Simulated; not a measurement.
# Ce2, LDA with spin-orbit coupling: a self-consistent calculation at fixed positions

Program: an electronic-structure code (development build), plane waves with its own PAW datasets. The cell is strained, with displaced atoms. It was generated, and needn't be a real material.

## Input

Lengths are in Å, energies in eV and positions fractional. Keys for the starting density, mixing and convergence are left out.

```yaml
crystal:
  lattice:
    - [1.55792351, 2.98882214, 0.04918781]
    - [1.556216, -2.98794266, -0.07634111]
    - [0.0460395, -0.10962623, -5.12544071]
  atoms:
    - { symbol: Ce, position: [0.11908658, 0.93108273, 0.74980254] }
    - { symbol: Ce, position: [0.89243535, 0.09680329, 0.22984921] }
kpoints:
  mp_grid: { grid: [6, 6, 4], shift: [0.0, 0.5, 0.5] }
magnetization:
  noncollinear: true
  spin_orbit: true
scf:
  occupations: { method: fermi_dirac }
hamiltonian:
  pseudopotentials: { kind: paw_fr }
  xc: lda
basis:
  ecutwfc: 420
```

## Result

- Free energy: -12806.7422 eV per cell, -6403.3711 eV per atom (its zero depends on the PAW datasets)
- Energy extrapolated to zero smearing: -12806.6441 eV per cell
- Valence electrons: 24
- k-points at the start of the run: 72
- Spin: spinor wavefunctions, with every site's spin moment under 0.01 μB

Electrons near each atom are the smooth valence density's integral over a sphere (radii in Å: Ce 1.40). The spheres may overlap, only waves up to 11 Å⁻¹ are summed, and the values aren't ionic charges.

| Atom | Electrons |
|---|---|
| Ce 1 | 9.80 |
| Ce 2 | 9.80 |

Long-wave Fourier components of the smooth valence density, as its integral over the cell times exp(-iG·r), in electrons:

| h k l | d, Å | Re | Im |
|---|---|---|---|
| 0 0 1 | 5.121 | 1.08 | 0.07 |
| 1 -1 0 | 2.986 | 3.08 | 0.16 |
| 1 0 0 | 2.762 | 5.98 | -0.22 |
| 0 1 0 | 2.760 | 6.82 | -0.60 |
| 1 -1 -1 | 2.629 | -6.38 | 0.08 |
| 0 0 2 | 2.561 | -6.38 | -0.82 |
| 1 -1 1 | 2.534 | 6.08 | 0.70 |
| 0 1 1 | 2.466 | -2.61 | 0.06 |
| 1 0 -1 | 2.435 | -3.45 | 0.35 |
| 1 0 1 | 2.427 | 4.01 | 0.11 |
| 0 1 -1 | 2.394 | 3.02 | -0.46 |
| 1 -1 -2 | 1.986 | -1.19 | 0.09 |
| 0 1 2 | 1.911 | -2.12 | -0.09 |
| 1 -1 2 | 1.904 | -0.42 | -0.08 |

This state isn't known to be the ground state. An open f shell has many self-consistent states, and a run often ends in a higher one.
